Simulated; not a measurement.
# Al3Y3Ge2Ni, LDA +U: a self-consistent calculation at fixed positions

Program: an electronic-structure code (development build), plane waves with its own PAW datasets. The cell is strained, with displaced atoms. It was generated, and needn't be a real material.

## Input

Lengths are in Å, energies in eV and positions fractional. Keys for the starting density, mixing and convergence are left out.

```yaml
crystal:
  lattice:
    - [7.132234, -0.135995, -0.045605]
    - [-0.135995, 7.007024, -0.034383]
    - [-0.027282, -0.020569, 4.247937]
  atoms:
    - { symbol: Al, position: [0.219387, 0.021424, 0.512757] }
    - { symbol: Al, position: [0.769465, 0.776114, 0.553156] }
    - { symbol: Al, position: [0.029874, 0.200453, 0.533639] }
    - { symbol: "Y", position: [0.571315, 0.971772, 0.992741] }
    - { symbol: "Y", position: [0.414944, 0.405684, 0.058748] }
    - { symbol: "Y", position: [0.008958, 0.595981, 0.001385] }
    - { symbol: Ge, position: [0.306348, 0.663199, 0.4641] }
    - { symbol: Ge, position: [0.651053, 0.332401, 0.480202] }
    - { symbol: Ni, position: [0.99916, 0.98235, 0.019998] }
kpoints:
  mp_grid: { grid: [3, 3, 4], shift: [0.0, 0.5, 0.0] }
magnetization:
  spin_polarized: false
scf:
  occupations: { method: fermi_dirac }
  lower_state_search: "off"
hamiltonian:
  pseudopotentials: { kind: paw }
  xc: lda
  hubbard:
    projectors: all-electron-ortho-atomic
    sites: [{ species: Ni, l: d, u_eff: 1.25 }]
basis:
  ecutwfc: 420
```

## Result

- Free energy: -26977.0236 eV per cell, -2997.4471 eV per atom (its zero depends on the PAW datasets)
- Energy extrapolated to zero smearing: -26976.9109 eV per cell
- Valence electrons: 88
- k-points at the start of the run: 19
- Spin: not polarised

Electrons near each atom are the smooth valence density's integral over a sphere (radii in Å: Al 1.40, Y 1.40, Ge 1.40, Ni 1.38). The spheres may overlap, only waves up to 11 Å⁻¹ are summed, and the values aren't ionic charges.

| Atom | Electrons |
|---|---|
| Al 1 | 2.42 |
| Al 2 | 1.95 |
| Al 3 | 2.33 |
| Y 4 | 8.84 |
| Y 5 | 9.08 |
| Y 6 | 8.91 |
| Ge 7 | 12.97 |
| Ge 8 | 12.89 |
| Ni 9 | 17.52 |

Eigenvalues of the Hubbard occupation matrices (for one spin):

- Ni 9 3d: 0.85 0.90 0.91 0.91 0.92

Long-wave Fourier components of the smooth valence density, as its integral over the cell times exp(-iG·r), in electrons:

| h k l | d, Å | Re | Im |
|---|---|---|---|
| 1 0 0 | 7.128 | 0.83 | -3.16 |
| 0 1 0 | 7.003 | 0.91 | 3.22 |
| 1 -1 0 | 5.095 | 1.40 | -3.24 |
| 1 1 0 | 4.902 | 28.0 | 16.8 |
| 0 0 1 | 4.247 | 10.2 | -7.48 |
| 1 0 -1 | 3.670 | 21.6 | -0.83 |
| 0 1 -1 | 3.648 | 20.3 | 0.97 |
| 1 0 1 | 3.628 | 16.2 | 2.64 |
| 0 1 1 | 3.615 | 19.6 | 6.05 |
| 2 0 0 | 3.564 | 15.4 | -3.67 |
| 0 2 0 | 3.501 | 13.5 | 4.53 |
| 1 -1 -1 | 3.266 | 18.9 | 1.70 |
| 1 -1 1 | 3.259 | 19.0 | -1.74 |
| 1 1 -1 | 3.236 | -15.6 | 16.3 |

This state isn't known to be the ground state.
